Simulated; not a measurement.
# AlIrO4, PBE with spin-orbit coupling: a self-consistent calculation at fixed positions

Program: an electronic-structure code (development build), plane waves with its own PAW datasets. The cell is a known structure type with other elements put in, then strained and with its atoms displaced. It was generated, and needn't be a real material.

## Input

Lengths are in Å, energies in eV and positions fractional. Keys for the starting density, mixing and convergence are left out.

```yaml
crystal:
  lattice:
    - [-2.45425, 2.443336, 3.32465]
    - [2.455762, -2.445719, 3.327513]
    - [2.457353, 2.448823, -3.326402]
  atoms:
    - { symbol: Al, position: [0.997823, 0.010168, 0.992383] }
    - { symbol: Ir, position: [0.251829, 0.77593, 0.520044], spin: 1, spin_axis: [0.51128, 0.50951, -0.6921] }
    - { symbol: O, position: [0.370265, 0.387635, 0.502866] }
    - { symbol: O, position: [0.61644, 0.110393, 0.980771] }
    - { symbol: O, position: [0.905291, 0.871512, 0.51151] }
    - { symbol: O, position: [0.127768, 0.615648, 0.015339] }
kpoints:
  mp_grid: { grid: [5, 5, 5], shift: [0.0, 0.5, 0.5] }
magnetization:
  noncollinear: true
  spin_orbit: true
scf:
  occupations: { method: fermi_dirac, width: 0.0135 }
hamiltonian:
  pseudopotentials: { kind: paw_fr }
  xc: pbe
basis:
  ecutwfc: 420
```

## Result

- Free energy: -14769.9079 eV per cell, -2461.6513 eV per atom (its zero depends on the PAW datasets)
- Energy extrapolated to zero smearing: -14769.9079 eV per cell
- Valence electrons: 44
- k-points at the start of the run: 125
- Spin: spinor wavefunctions, with every site's spin moment under 0.01 μB

Electrons near each atom are the smooth valence density's integral over a sphere (radii in Å: Al 1.40, Ir 1.40, O 0.95). The spheres may overlap, only waves up to 11 Å⁻¹ are summed, and the values aren't ionic charges.

| Atom | Electrons |
|---|---|
| Al 1 | 2.85 |
| Ir 2 | 17.07 |
| O 3 | 5.61 |
| O 4 | 5.76 |
| O 5 | 5.82 |
| O 6 | 5.60 |

Long-wave Fourier components of the smooth valence density, as its integral over the cell times exp(-iG·r), in electrons:

| h k l | d, Å | Re | Im |
|---|---|---|---|
| 0 1 0 | 3.953 | 2.52 | 12.2 |
| 1 0 -1 | 3.951 | -0.50 | 13.0 |
| 0 1 -1 | 3.942 | 0.40 | -13.1 |
| 1 0 0 | 3.940 | 1.19 | -13.1 |
| 0 0 1 | 3.469 | -10.2 | 1.94 |
| 1 -1 0 | 3.465 | -10.3 | -1.54 |
| 1 1 -1 | 3.326 | -11.3 | 0.42 |
| 1 -1 -1 | 2.457 | -7.38 | 2.79 |
| 1 -1 1 | 2.446 | -6.94 | 1.28 |
| 1 1 -2 | 2.401 | 7.26 | 15.4 |
| 1 1 0 | 2.401 | 7.75 | 13.5 |
| 0 2 -1 | 2.400 | 8.39 | -16.3 |
| 2 0 -1 | 2.398 | 7.04 | -13.9 |
| 0 1 1 | 2.086 | -1.23 | -5.43 |

This state isn't known to be the ground state.
